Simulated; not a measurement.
# CrV2O6, r2SCAN +U: a self-consistent calculation at fixed positions

Program: an electronic-structure code (development build), plane waves with its own PAW datasets. The cell is a known structure type with other elements put in, at an estimated volume. It was generated, and needn't be a real material.

## Input

Lengths are in Å, energies in eV and positions fractional. Keys for the starting density, mixing and convergence are left out.

```yaml
crystal:
  lattice:
    - [0.0, 3.48223084, 0.0]
    - [4.59400398, -1.74111542, 0.0]
    - [2.415942, 0.0, -6.11755897]
  atoms:
    - { symbol: Cr, position: [0.0, 0.0, 0.0] }
    - { symbol: V, position: [0.8148, 0.6126, 0.6554] }
    - { symbol: V, position: [0.2022, 0.3874, 0.3446] }
    - { symbol: O, position: [0.673, 0.308, 0.89] }
    - { symbol: O, position: [0.365, 0.692, 0.11] }
    - { symbol: O, position: [0.978, 0.93, 0.723] }
    - { symbol: O, position: [0.048, 0.07, 0.277] }
    - { symbol: O, position: [0.708, 0.384, 0.436] }
    - { symbol: O, position: [0.324, 0.616, 0.564] }
kpoints:
  mp_grid: { grid: [6, 4, 3], shift: [0.5, 0.0, 0.5] }
magnetization:
  spin_polarized: false
scf:
  occupations: { method: methfessel_paxton, width: 0.2035 }
  lower_state_search: "off"
hamiltonian:
  pseudopotentials: { kind: paw }
  xc: r2scan
  hubbard:
    projectors: all-electron-ortho-atomic
    sites:
      - { species: Cr, l: d, u_eff: 3.02 }
      - { species: V, l: d, u_eff: 2.21 }
basis:
  ecutwfc: 500
```

## Result

- Free energy: -12625.6745 eV per cell, -1402.8527 eV per atom (its zero depends on the PAW datasets)
- Energy extrapolated to zero smearing: -12625.6746 eV per cell
- Valence electrons: 76
- k-points at the start of the run: 36
- Spin: not polarised

Electrons near each atom are the smooth valence density's integral over a sphere (radii in Å: Cr 1.40, V 1.40, O 0.95). The spheres may overlap, only waves up to 11 Å⁻¹ are summed, and the values aren't ionic charges.

| Atom | Electrons |
|---|---|
| Cr 1 | 13.37 |
| V 2 | 14.49 |
| V 3 | 14.49 |
| O 4 | 5.79 |
| O 5 | 5.79 |
| O 6 | 5.79 |
| O 7 | 5.79 |
| O 8 | 5.85 |
| O 9 | 5.85 |

Eigenvalues of the Hubbard occupation matrices (for one spin):

- Cr 1 3d: 0.07 0.12 0.19 0.89 0.97
- V 2 3d: 0.25 0.29 0.33 0.35 0.36
- V 3 3d: 0.25 0.29 0.33 0.35 0.36

Long-wave Fourier components of the smooth valence density, as its integral over the cell times exp(-iG·r), in electrons:

| h k l | d, Å | Re | Im |
|---|---|---|---|
| 0 0 1 | 6.118 | -3.82 | 0.00 |
| 0 1 1 | 4.328 | 10.6 | 0.00 |
| 0 1 0 | 4.273 | -6.01 | 0.00 |
| 1 0 0 | 3.225 | 15.9 | -0.07 |
| 1 -1 0 | 3.225 | 15.9 | -0.07 |
| 0 1 2 | 3.079 | 25.0 | 0.00 |
| 0 0 2 | 3.059 | 2.59 | 0.00 |
| 1 0 1 | 3.031 | -12.3 | 1.53 |
| 1 -1 -1 | 3.031 | -12.3 | 1.53 |
| 0 1 -1 | 3.021 | 28.1 | 0.00 |
| 1 0 -1 | 2.702 | 18.3 | -0.57 |
| 1 -1 1 | 2.702 | 18.3 | -0.57 |
| 1 0 2 | 2.391 | -2.10 | 1.52 |
| 1 -1 -2 | 2.391 | -2.10 | 1.52 |

This state isn't known to be the ground state.
